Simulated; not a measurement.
# O4CaGeLi2F, a composed functional: a self-consistent calculation at fixed positions

Program: an electronic-structure code (development build), plane waves with its own PAW datasets. The cell is a crystal's, with a point defect. It was generated, and needn't be a real material.

## Input

Lengths are in Å, energies in eV and positions fractional. Keys for the starting density, mixing and convergence are left out.

```yaml
crystal:
  lattice:
    - [-2.712109, 2.710481, 3.480592]
    - [2.718899, -2.708896, 3.484648]
    - [2.714138, 2.710925, -3.479356]
  atoms:
    - { symbol: O, position: [0.350059, 0.339372, 0.400928] }
    - { symbol: O, position: [0.667902, 0.064741, 0.021122] }
    - { symbol: O, position: [0.949301, 0.94872, 0.592062] }
    - { symbol: O, position: [0.053743, 0.642095, 0.99167] }
    - { symbol: Ca, position: [0.509132, 0.508232, 0.004543] }
    - { symbol: Ge, position: [0.984168, 0.991619, 0.985584] }
    - { symbol: Li, position: [0.743514, 0.241698, 0.48727] }
    - { symbol: Li, position: [0.254473, 0.747725, 0.505577] }
    - { symbol: F, position: [0.927611, 0.353882, 0.120135] }
kpoints:
  mp_grid: { grid: [4, 4, 5], shift: [0.5, 0.5, 0.0] }
magnetization:
  spin_polarized: false
scf:
  occupations: { method: cold, width: 0.0259 }
  lower_state_search: "off"
hamiltonian:
  pseudopotentials: { kind: paw }
  xc: { exchange: r2scan, correlation: pbe }
basis:
  ecutwfc: 500
```

## Result

- Free energy: -9620.1930 eV per cell, -1068.9103 eV per atom (its zero depends on the PAW datasets)
- Energy extrapolated to zero smearing: -9620.1930 eV per cell
- Valence electrons: 61
- k-points at the start of the run: 40
- Spin: not polarised

Electrons near each atom are the smooth valence density's integral over a sphere (radii in Å: O 0.95, Ca 1.40, Ge 1.40, Li 1.40, F 0.96). The spheres may overlap, only waves up to 11 Å⁻¹ are summed, and the values aren't ionic charges.

| Atom | Electrons |
|---|---|
| O 1 | 5.71 |
| O 2 | 5.77 |
| O 3 | 5.70 |
| O 4 | 5.67 |
| Ca 5 | 8.38 |
| Ge 6 | 14.53 |
| Li 7 | 3.29 |
| Li 8 | 3.32 |
| F 9 | 6.91 |

Long-wave Fourier components of the smooth valence density, as its integral over the cell times exp(-iG·r), in electrons:

| h k l | d, Å | Re | Im |
|---|---|---|---|
| 0 1 0 | 4.288 | 4.03 | -4.72 |
| 1 0 -1 | 4.280 | 9.64 | 5.69 |
| 1 0 0 | 4.279 | 13.8 | 4.33 |
| 0 1 -1 | 4.277 | 8.38 | -5.59 |
| 0 0 1 | 3.839 | 19.0 | -4.03 |
| 1 -1 0 | 3.836 | 9.63 | 3.13 |
| 1 1 -1 | 3.483 | 9.87 | -4.98 |
| 1 -1 -1 | 2.716 | -1.50 | -1.52 |
| 1 -1 1 | 2.711 | 2.11 | 6.45 |
| 1 1 0 | 2.582 | 15.9 | 10.2 |
| 0 2 -1 | 2.580 | 12.9 | -11.8 |
| 1 1 -2 | 2.577 | 21.7 | 12.6 |
| 2 0 -1 | 2.577 | 15.3 | -8.68 |
| 0 1 1 | 2.295 | -3.99 | 6.17 |

This state isn't known to be the ground state.
